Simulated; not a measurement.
# Ge8Nd4Li4, PBE: a self-consistent calculation at fixed positions

Program: an electronic-structure code (development build), plane waves with its own PAW datasets. The cell matches entry 4327895 of the Crystallography Open Database, at 0.979 times its volume per atom.

## Input

Lengths are in Å, energies in eV and positions fractional. Keys for the starting density, mixing and convergence are left out.

```yaml
crystal:
  lattice:
    - [7.71749, 0.0, 0.0]
    - [0.0, 3.907991, 0.0]
    - [0.0, 0.0, 10.567987]
  atoms:
    - { symbol: Ge, position: [0.22432, 0.25, 0.06731] }
    - { symbol: Ge, position: [0.27568, 0.75, 0.56731] }
    - { symbol: Ge, position: [0.72432, 0.25, 0.43269] }
    - { symbol: Ge, position: [0.77568, 0.75, 0.93269] }
    - { symbol: Ge, position: [0.15469, 0.25, 0.68377] }
    - { symbol: Ge, position: [0.34531, 0.75, 0.18377] }
    - { symbol: Ge, position: [0.65469, 0.25, 0.81623] }
    - { symbol: Ge, position: [0.84531, 0.75, 0.31623] }
    - { symbol: Nd, position: [0.14027, 0.25, 0.36507] }
    - { symbol: Nd, position: [0.35973, 0.75, 0.86507] }
    - { symbol: Nd, position: [0.64027, 0.25, 0.13493] }
    - { symbol: Nd, position: [0.85973, 0.75, 0.63493] }
    - { symbol: Li, position: [0.4918, 0.25, 0.6097] }
    - { symbol: Li, position: [0.0082, 0.75, 0.1097] }
    - { symbol: Li, position: [0.9918, 0.25, 0.8903] }
    - { symbol: Li, position: [0.5082, 0.75, 0.3903] }
kpoints:
  mp_grid: { grid: [3, 5, 2], shift: [0.5, 0.5, 0.5] }
magnetization:
  spin_polarized: false
scf:
  occupations: { method: gaussian, width: 0.0303 }
  lower_state_search: "off"
hamiltonian:
  pseudopotentials: { kind: paw }
  xc: pbe
basis:
  ecutwfc: 420
```

## Result

- Free energy: -64505.0923 eV per cell, -4031.5683 eV per atom (its zero depends on the PAW datasets)
- Energy extrapolated to zero smearing: -64505.0657 eV per cell
- Valence electrons: 180
- k-points at the start of the run: 6
- Spin: not polarised

Electrons near each atom are the smooth valence density's integral over a sphere (radii in Å: Ge 1.40, Nd 1.40, Li 1.40). The spheres may overlap, only waves up to 11 Å⁻¹ are summed, and the values aren't ionic charges.

| Atom | Electrons |
|---|---|
| Ge 1 | 13.12 |
| Ge 2 | 13.12 |
| Ge 3 | 13.12 |
| Ge 4 | 13.12 |
| Ge 5 | 13.10 |
| Ge 6 | 13.10 |
| Ge 7 | 13.10 |
| Ge 8 | 13.10 |
| Nd 9 | 11.54 |
| Nd 10 | 11.54 |
| Nd 11 | 11.54 |
| Nd 12 | 11.54 |
| Li 13 | 2.98 |
| Li 14 | 2.98 |
| Li 15 | 2.98 |
| Li 16 | 2.98 |

Long-wave Fourier components of the smooth valence density, as its integral over the cell times exp(-iG·r), in electrons:

| h k l | d, Å | Re | Im |
|---|---|---|---|
| 1 0 1 | 6.232 | -15.4 | 0.00 |
| 1 0 -1 | 6.232 | -15.4 | 0.00 |
| 0 0 2 | 5.284 | -3.94 | 0.00 |
| 1 0 2 | 4.360 | -33.8 | 0.00 |
| 1 0 -2 | 4.360 | 33.8 | 0.00 |
| 2 0 0 | 3.859 | -55.4 | 0.00 |
| 0 1 1 | 3.665 | 2.87 | 0.00 |
| 0 1 -1 | 3.665 | -2.87 | 0.00 |
| 2 0 1 | 3.625 | 6.39 | 0.00 |
| 2 0 -1 | 3.625 | -6.39 | 0.00 |
| 1 1 1 | 3.311 | -8.17 | 0.00 |
| 1 1 -1 | 3.311 | -8.17 | 0.00 |
| 1 -1 1 | 3.311 | 8.17 | 0.00 |
| 1 -1 -1 | 3.311 | 8.17 | 0.00 |

This state isn't known to be the ground state.
